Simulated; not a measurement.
# F6Pd2, PBEsol +U with spin-orbit coupling: a self-consistent calculation at fixed positions

Program: an electronic-structure code (development build), plane waves with its own PAW datasets. The cell matches entry 2310600 of the Crystallography Open Database, at 0.973 times its volume per atom.

## Input

Lengths are in Å, energies in eV and positions fractional. Keys for the starting density, mixing and convergence are left out.

```yaml
crystal:
  lattice:
    - [2.250686, -1.639725, -4.109307]
    - [0.0, 2.784651, -4.109307]
    - [3.223356, 1.639725, 4.109307]
  atoms:
    - { symbol: F, position: [0.917, 0.583, 0.75] }
    - { symbol: F, position: [0.25, 0.917, 0.75] }
    - { symbol: F, position: [0.583, 0.25, 0.75] }
    - { symbol: F, position: [0.083, 0.417, 0.25] }
    - { symbol: F, position: [0.75, 0.083, 0.25] }
    - { symbol: F, position: [0.417, 0.75, 0.25] }
    - { symbol: Pd, position: [0.0, 0.0, 0.0], spin: 1, spin_axis: [0.91376, 0.15057, 0.37733] }
    - { symbol: Pd, position: [0.5, 0.5, 0.5], spin: 1, spin_axis: [-0.27747, -0.35606, -0.89232] }
kpoints:
  mp_grid: { grid: [5, 5, 4], shift: [0.0, 0.0, 0.5] }
magnetization:
  noncollinear: true
  spin_orbit: true
scf:
  occupations: { method: fermi_dirac }
hamiltonian:
  pseudopotentials: { kind: paw_fr }
  xc: pbesol
  hubbard:
    projectors: all-electron-ortho-atomic
    sites: [{ species: Pd, l: d, u: 4.19, j: 0.98 }]
basis:
  ecutwfc: 420
```

## Result

- Free energy: -18610.2760 eV per cell, -2326.2845 eV per atom (its zero depends on the PAW datasets)
- Energy extrapolated to zero smearing: -18610.2531 eV per cell
- Valence electrons: 78
- k-points at the start of the run: 50
- Spin: spinor wavefunctions
- Total spin moment of the cell: about (1.9, 0.2, 0.0) μB

Electrons near each atom are the smooth valence density's integral over a sphere (radii in Å: F 0.96, Pd 1.40). The spheres may overlap, only waves up to 11 Å⁻¹ are summed, and the values aren't ionic charges. The spin moments are the program's own, under a smooth weight round each atom that overlaps its neighbours', so an atom can show some of a neighbour's spin and they needn't add up to the total.

| Atom | Electrons | Spin moment (x, y, z), μB |
|---|---|---|
| F 1 | 6.65 | 0.11, 0.01, 0.00 |
| F 2 | 6.65 | 0.11, 0.01, 0.00 |
| F 3 | 6.65 | 0.11, 0.01, 0.00 |
| F 4 | 6.65 | 0.11, 0.01, 0.00 |
| F 5 | 6.65 | 0.11, 0.01, 0.00 |
| F 6 | 6.65 | 0.11, 0.01, 0.00 |
| Pd 7 | 17.39 | 0.75, 0.11, -0.01 |
| Pd 8 | 17.39 | 0.76, 0.07, 0.04 |

Eigenvalues of the Hubbard occupation matrices (spin and orbital together):

- Pd 7 4d: 0.35 0.35 0.76 0.76 0.98 0.98 0.99 0.99 0.99 0.99
- Pd 8 4d: 0.35 0.35 0.75 0.76 0.98 0.98 0.99 0.99 0.99 0.99

Long-wave Fourier components of the smooth valence density, as the integral over the cell of the density times exp(-iG·r), in electrons:

| h k l | d, Å | Re | Im |
|---|---|---|---|
| 0 1 -1 | 3.663 | 25.8 | 0.00 |
| 1 1 0 | 3.663 | 25.8 | 0.00 |
| 1 0 -1 | 3.663 | 25.8 | 0.00 |
| 1 0 1 | 2.713 | 21.0 | 0.00 |
| 0 1 1 | 2.713 | 21.0 | 0.00 |
| 1 1 -2 | 2.713 | 21.0 | 0.00 |
| 1 -1 0 | 2.482 | 4.97 | 0.00 |
| 2 1 -1 | 2.482 | 4.97 | 0.00 |
| 1 2 -1 | 2.482 | 4.97 | 0.00 |
| 0 0 2 | 2.332 | -9.25 | 0.00 |
| 1 -1 1 | 2.191 | 22.4 | 0.00 |
| 2 1 0 | 2.191 | -22.4 | 0.00 |
| 1 -1 -1 | 2.191 | -22.4 | 0.00 |
| 1 2 0 | 2.191 | 22.4 | 0.00 |

This state isn't known to be the ground state.
